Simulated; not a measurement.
# BaBe2S2, r2SCAN: a self-consistent calculation at fixed positions

Program: an electronic-structure code (development build), plane waves with its own PAW datasets. The cell is a known structure type with other elements put in, then strained and with its atoms displaced. It was generated, and needn't be a real material.

## Input

Lengths are in Å, energies in eV and positions fractional. Keys for the starting density, mixing and convergence are left out.

```yaml
crystal:
  lattice:
    - [4.074223, 0.000846, 0.000653]
    - [-2.036378, 3.522314, 0.001895]
    - [0.001071, 0.004207, 6.683606]
  atoms:
    - { symbol: Ba, position: [0.953027, 0.944176, 0.013621] }
    - { symbol: Be, position: [0.389663, 0.635911, 0.633652] }
    - { symbol: Be, position: [0.627092, 0.321702, 0.394549] }
    - { symbol: S, position: [0.324797, 0.690632, 0.262749] }
    - { symbol: S, position: [0.638949, 0.291631, 0.724225] }
kpoints:
  mp_grid: { grid: [5, 5, 3], shift: [0.0, 0.5, 0.5] }
magnetization:
  spin_polarized: false
scf:
  occupations: { method: fermi_dirac }
  lower_state_search: "off"
hamiltonian:
  pseudopotentials: { kind: paw }
  xc: r2scan
basis:
  ecutwfc: 500
```

## Result

- Free energy: -7964.7262 eV per cell, -1592.9452 eV per atom (its zero depends on the PAW datasets)
- Energy extrapolated to zero smearing: -7964.6977 eV per cell
- Valence electrons: 26
- k-points at the start of the run: 38
- Spin: not polarised

Electrons near each atom are the smooth valence density's integral over a sphere (radii in Å: Ba 1.40, Be 1.31, S 1.32). The spheres may overlap, only waves up to 11 Å⁻¹ are summed, and the values aren't ionic charges.

| Atom | Electrons |
|---|---|
| Ba 1 | 7.56 |
| Be 2 | 1.59 |
| Be 3 | 1.56 |
| S 4 | 5.41 |
| S 5 | 5.43 |

Long-wave Fourier components of the smooth valence density, as its integral over the cell times exp(-iG·r), in electrons:

| h k l | d, Å | Re | Im |
|---|---|---|---|
| 0 0 1 | 6.684 | 4.40 | -0.51 |
| 1 0 0 | 3.528 | -0.42 | 0.91 |
| 1 -1 0 | 3.526 | 0.15 | -0.43 |
| 0 1 0 | 3.523 | 1.37 | 1.36 |
| 0 0 2 | 3.342 | -2.01 | -1.23 |
| 1 0 1 | 3.121 | 0.42 | -0.06 |
| 1 -1 -1 | 3.119 | 0.55 | -0.04 |
| 1 0 -1 | 3.119 | 8.42 | 1.72 |
| 1 -1 1 | 3.118 | 7.78 | 0.19 |
| 0 1 1 | 3.118 | 8.78 | 1.49 |
| 0 1 -1 | 3.115 | -0.77 | 1.75 |
| 1 0 2 | 2.427 | 4.33 | 0.83 |
| 1 -1 -2 | 2.426 | 4.38 | 0.17 |
| 0 1 2 | 2.426 | 2.54 | 0.35 |

This state isn't known to be the ground state.
